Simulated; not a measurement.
# Cs, r2SCAN: a self-consistent calculation at fixed positions

Program: an electronic-structure code (development build), plane waves with its own PAW datasets. The cell is a known structure type with other elements put in, then strained and with its atoms displaced. It was generated, and needn't be a real material.

## Input

Lengths are in Å, energies in eV and positions fractional. Keys for the starting density, mixing and convergence are left out.

```yaml
crystal:
  lattice:
    - [-2.909243, 2.943464, 2.816131]
    - [2.897224, -3.026792, 2.88744]
    - [2.903347, 3.020896, -2.899459]
  atoms:
    - { symbol: Cs, position: [0.135117, 0.087186, 0.019149] }
kpoints:
  mp_grid: { grid: [5, 5, 4], shift: [0.0, 0.5, 0.0] }
magnetization:
  spin_polarized: false
scf:
  occupations: { method: fermi_dirac }
  lower_state_search: "off"
hamiltonian:
  pseudopotentials: { kind: paw }
  xc: r2scan
basis:
  ecutwfc: 500
```

## Result

- Free energy: -5685.8978 eV per cell, -5685.8978 eV per atom (its zero depends on the PAW datasets)
- Energy extrapolated to zero smearing: -5685.8744 eV per cell
- Valence electrons: 9
- k-points at the start of the run: 51
- Spin: not polarised

Electrons near each atom are the smooth valence density's integral over a sphere (radii in Å: Cs 1.40). The spheres may overlap, only waves up to 11 Å⁻¹ are summed, and the values aren't ionic charges.

| Atom | Electrons |
|---|---|
| Cs 1 | 6.66 |

Long-wave Fourier components of the smooth valence density, as its integral over the cell times exp(-iG·r), in electrons:

| h k l | d, Å | Re | Im |
|---|---|---|---|
| 0 1 -1 | 4.181 | 4.39 | -2.00 |
| 1 -1 0 | 4.162 | 4.59 | -1.42 |
| 0 0 1 | 4.153 | 4.75 | -0.57 |
| 1 0 -1 | 4.075 | 3.51 | -3.13 |
| 1 0 0 | 4.063 | 3.10 | -3.52 |
| 0 1 0 | 4.058 | 3.99 | -2.44 |
| 1 -1 1 | 2.981 | 2.72 | -1.22 |
| 1 -1 -1 | 2.900 | 2.76 | -0.51 |
| 1 1 -1 | 2.851 | 0.78 | -2.59 |
| 0 1 -2 | 2.428 | 1.63 | -0.52 |
| 1 -2 1 | 2.428 | 1.69 | 0.21 |
| 1 0 -2 | 2.385 | 1.31 | -0.91 |
| 2 -1 0 | 2.385 | 0.65 | -1.46 |
| 1 -2 0 | 2.381 | 1.54 | 0.39 |

This state isn't known to be the ground state.
